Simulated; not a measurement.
# Al2HgSe4, PBE: a self-consistent calculation at fixed positions

Program: an electronic-structure code (development build), plane waves with its own PAW datasets. The cell is strained, with displaced atoms. It was generated, and needn't be a real material.

## Input

Lengths are in Å, energies in eV and positions fractional. Keys for the starting density, mixing and convergence are left out.

```yaml
crystal:
  lattice:
    - [-0.035437, 5.765209, 0.058936]
    - [5.852555, -0.035437, -0.043839]
    - [2.949802, 2.80944, -5.479263]
  atoms:
    - { symbol: Al, position: [0.753276, 0.248988, 0.512676] }
    - { symbol: Hg, position: [0.00683, 0.004023, 0.995454] }
    - { symbol: Se, position: [0.405746, 0.404087, 0.721608] }
    - { symbol: Se, position: [0.578892, 0.134258, 0.276833] }
    - { symbol: Se, position: [0.876614, 0.865941, 0.717112] }
    - { symbol: Se, position: [0.140467, 0.590761, 0.283881] }
    - { symbol: Al, position: [0.503093, 0.496801, 0.006526] }
kpoints:
  mp_grid: { grid: [4, 4, 4], shift: [0.5, 0.5, 0.0] }
magnetization:
  spin_polarized: false
scf:
  occupations: { method: cold, width: 0.0163 }
  lower_state_search: "off"
hamiltonian:
  pseudopotentials: { kind: paw }
  xc: pbe
basis:
  ecutwfc: 420
```

## Result

- Free energy: -36769.4995 eV per cell, -5252.7856 eV per atom (its zero depends on the PAW datasets)
- Energy extrapolated to zero smearing: -36769.4995 eV per cell
- Valence electrons: 90
- k-points at the start of the run: 32
- Spin: not polarised

Electrons near each atom are the smooth valence density's integral over a sphere (radii in Å: Al 1.40, Hg 1.40, Se 1.40). The spheres may overlap, only waves up to 11 Å⁻¹ are summed, and the values aren't ionic charges.

| Atom | Electrons |
|---|---|
| Al 1 | 2.22 |
| Hg 2 | 18.54 |
| Se 3 | 15.11 |
| Se 4 | 15.09 |
| Se 5 | 15.11 |
| Se 6 | 15.09 |
| Al 7 | 2.23 |

Long-wave Fourier components of the smooth valence density, as its integral over the cell times exp(-iG·r), in electrons:

| h k l | d, Å | Re | Im |
|---|---|---|---|
| 0 0 1 | 5.486 | 6.33 | 0.51 |
| 0 1 1 | 5.195 | 11.0 | 1.22 |
| 1 0 0 | 5.146 | 10.2 | -1.25 |
| 0 1 0 | 5.132 | 10.5 | -2.43 |
| 1 0 1 | 5.061 | 9.29 | 0.65 |
| 1 -1 0 | 4.131 | 16.6 | -1.73 |
| 1 1 1 | 4.082 | 15.7 | -1.64 |
| 1 -1 -1 | 3.340 | 14.1 | -45.0 |
| 1 1 0 | 3.281 | 14.3 | 44.0 |
| 1 1 2 | 3.269 | 14.8 | -44.5 |
| 1 -1 1 | 3.261 | 14.7 | 43.9 |
| 0 1 2 | 3.122 | 17.0 | -0.48 |
| 1 0 -1 | 3.116 | 17.2 | -2.33 |
| 0 1 -1 | 3.081 | 17.3 | -0.92 |

This state isn't known to be the ground state.
